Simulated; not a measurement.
# Au2Sb4La2, a composed functional: a self-consistent calculation at fixed positions

Program: an electronic-structure code (development build), plane waves with its own PAW datasets. The cell is strained, with displaced atoms. It was generated, and needn't be a real material.

## Input

Lengths are in Å, energies in eV and positions fractional. Keys for the starting density, mixing and convergence are left out.

```yaml
crystal:
  lattice:
    - [4.428271, -0.00064, -0.00023]
    - [-0.00064, 4.427878, -0.001034]
    - [-0.000542, -0.002431, 10.41876]
  atoms:
    - { symbol: Au, position: [0.77206, 0.278116, 0.993463] }
    - { symbol: Au, position: [0.220657, 0.784126, 0.98636] }
    - { symbol: Sb, position: [0.210718, 0.210713, 0.173585] }
    - { symbol: Sb, position: [0.726752, 0.748823, 0.828319] }
    - { symbol: La, position: [0.254209, 0.20315, 0.759802] }
    - { symbol: La, position: [0.685539, 0.746661, 0.248103] }
    - { symbol: Sb, position: [0.728168, 0.251709, 0.509736] }
    - { symbol: Sb, position: [0.212319, 0.76227, 0.486205] }
kpoints:
  mp_grid: { grid: [4, 4, 2], shift: [0.5, 0.5, 0.0] }
magnetization:
  spin_polarized: false
scf:
  occupations: { method: fermi_dirac }
  lower_state_search: "off"
hamiltonian:
  pseudopotentials: { kind: paw }
  xc: { exchange: r2scan, correlation: pbesol }
basis:
  ecutwfc: 500
```

## Result

- Free energy: -64944.4967 eV per cell, -8118.0621 eV per atom (its zero depends on the PAW datasets)
- Energy extrapolated to zero smearing: -64944.4709 eV per cell
- Valence electrons: 120
- k-points at the start of the run: 16
- Spin: not polarised

Electrons near each atom are the smooth valence density's integral over a sphere (radii in Å: Au 1.40, Sb 1.40, La 1.40). The spheres may overlap, only waves up to 11 Å⁻¹ are summed, and the values aren't ionic charges.

| Atom | Electrons |
|---|---|
| Au 1 | 17.96 |
| Au 2 | 17.99 |
| Sb 3 | 13.31 |
| Sb 4 | 13.34 |
| La 5 | 8.25 |
| La 6 | 8.22 |
| Sb 7 | 13.08 |
| Sb 8 | 13.09 |

Long-wave Fourier components of the smooth valence density, as its integral over the cell times exp(-iG·r), in electrons:

| h k l | d, Å | Re | Im |
|---|---|---|---|
| 0 0 1 | 10.419 | 21.9 | 1.83 |
| 0 0 2 | 5.209 | 27.1 | 5.57 |
| 1 0 0 | 4.428 | 4.30 | -0.01 |
| 0 1 0 | 4.428 | 5.84 | 0.46 |
| 0 1 -1 | 4.076 | 7.54 | 0.34 |
| 1 0 -1 | 4.076 | 12.5 | 1.41 |
| 1 0 1 | 4.075 | -4.50 | -1.79 |
| 0 1 1 | 4.074 | -5.30 | -0.62 |
| 0 0 3 | 3.473 | -14.3 | 4.72 |
| 0 1 -2 | 3.375 | 17.6 | 0.82 |
| 1 0 -2 | 3.374 | 17.6 | 2.89 |
| 1 0 2 | 3.374 | -4.67 | -1.06 |
| 0 1 2 | 3.373 | -20.7 | -1.93 |
| 1 -1 0 | 3.132 | -15.1 | -7.93 |

This state isn't known to be the ground state.
